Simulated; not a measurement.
# Cu4F8, r2SCAN +U: a self-consistent calculation at fixed positions

Program: an electronic-structure code (development build), plane waves with its own PAW datasets. The cell matches entry 1533167 of the Crystallography Open Database, at 1.005 times its volume per atom.

## Input

Lengths are in Å, energies in eV and positions fractional. Keys for the starting density, mixing and convergence are left out.

```yaml
crystal:
  lattice:
    - [0.5395125, 0.0, 4.59902474]
    - [0.0, 4.57716574, 0.0]
    - [6.09031523, 0.0, -4.59902474]
  atoms:
    - { symbol: Cu, position: [0.0, 0.0, 0.0] }
    - { symbol: Cu, position: [0.5, 0.0, 0.5] }
    - { symbol: Cu, position: [0.25, 0.5, 0.75] }
    - { symbol: Cu, position: [0.75, 0.5, 0.25] }
    - { symbol: F, position: [0.27545, 0.2968, 0.98035] }
    - { symbol: F, position: [0.77545, 0.2968, 0.48035] }
    - { symbol: F, position: [0.47455, 0.7968, 0.26965] }
    - { symbol: F, position: [0.97455, 0.7968, 0.76965] }
    - { symbol: F, position: [0.22455, 0.7032, 0.51965] }
    - { symbol: F, position: [0.72455, 0.7032, 0.01965] }
    - { symbol: F, position: [0.02545, 0.2032, 0.23035] }
    - { symbol: F, position: [0.52545, 0.2032, 0.73035] }
kpoints:
  mp_grid: { grid: [5, 4, 3], shift: [0.5, 0.0, 0.0] }
magnetization:
  spin_polarized: true
scf:
  occupations: { method: fermi_dirac }
hamiltonian:
  pseudopotentials: { kind: paw }
  xc: r2scan
  hubbard:
    projectors: all-electron-ortho-atomic
    sites: [{ species: Cu, l: d, u_eff: 6.7 }]
basis:
  ecutwfc: 500
```

## Result

- Free energy: -32998.7880 eV per cell, -2749.8990 eV per atom (its zero depends on the PAW datasets)
- Energy extrapolated to zero smearing: -32998.7880 eV per cell
- Valence electrons: 132
- k-points at the start of the run: 31 (the crystal's symmetry wasn't imposed)
- Spin: collinear
- Total spin moment of the cell: about 0.0 μB

Electrons near each atom are the smooth valence density's integral over a sphere (radii in Å: Cu 1.40, F 0.96). The spheres may overlap, only waves up to 11 Å⁻¹ are summed, and the values aren't ionic charges. The spin moments are the program's own, from other spheres that don't overlap.

| Atom | Electrons | Spin moment, μB |
|---|---|---|
| Cu 1 | 18.72 | -0.85 |
| Cu 2 | 18.72 | -0.85 |
| Cu 3 | 18.72 | 0.85 |
| Cu 4 | 18.72 | 0.85 |
| F 5 | 6.76 | 0.00 |
| F 6 | 6.76 | 0.00 |
| F 7 | 6.76 | 0.00 |
| F 8 | 6.76 | 0.00 |
| F 9 | 6.76 | 0.00 |
| F 10 | 6.76 | 0.00 |
| F 11 | 6.76 | 0.00 |
| F 12 | 6.76 | 0.00 |

Long-wave Fourier components of the smooth valence density, as its integral over the cell times exp(-iG·r), in electrons:

| h k l | d, Å | Re | Im |
|---|---|---|---|
| 1 1 -1 | 3.244 | 62.7 | 0.00 |
| 1 -1 -1 | 3.244 | 62.7 | 0.00 |
| 1 0 1 | 2.838 | 54.3 | 0.00 |
| 0 1 2 | 2.673 | 42.8 | 0.00 |
| 0 1 -2 | 2.673 | 42.8 | 0.00 |
| 1 0 -3 | 2.541 | 33.0 | 0.00 |
| 1 1 1 | 2.412 | -36.3 | 0.00 |
| 1 -1 1 | 2.412 | 36.3 | 0.00 |
| 2 0 -2 | 2.300 | 19.3 | 0.00 |
| 0 2 0 | 2.289 | 19.7 | 0.00 |
| 1 1 -3 | 2.221 | -29.4 | 0.00 |
| 1 -1 -3 | 2.221 | 29.4 | 0.00 |
| 2 1 -2 | 2.055 | 17.1 | 0.00 |
| 2 -1 -2 | 2.055 | -17.1 | 0.00 |

This state isn't known to be the ground state.
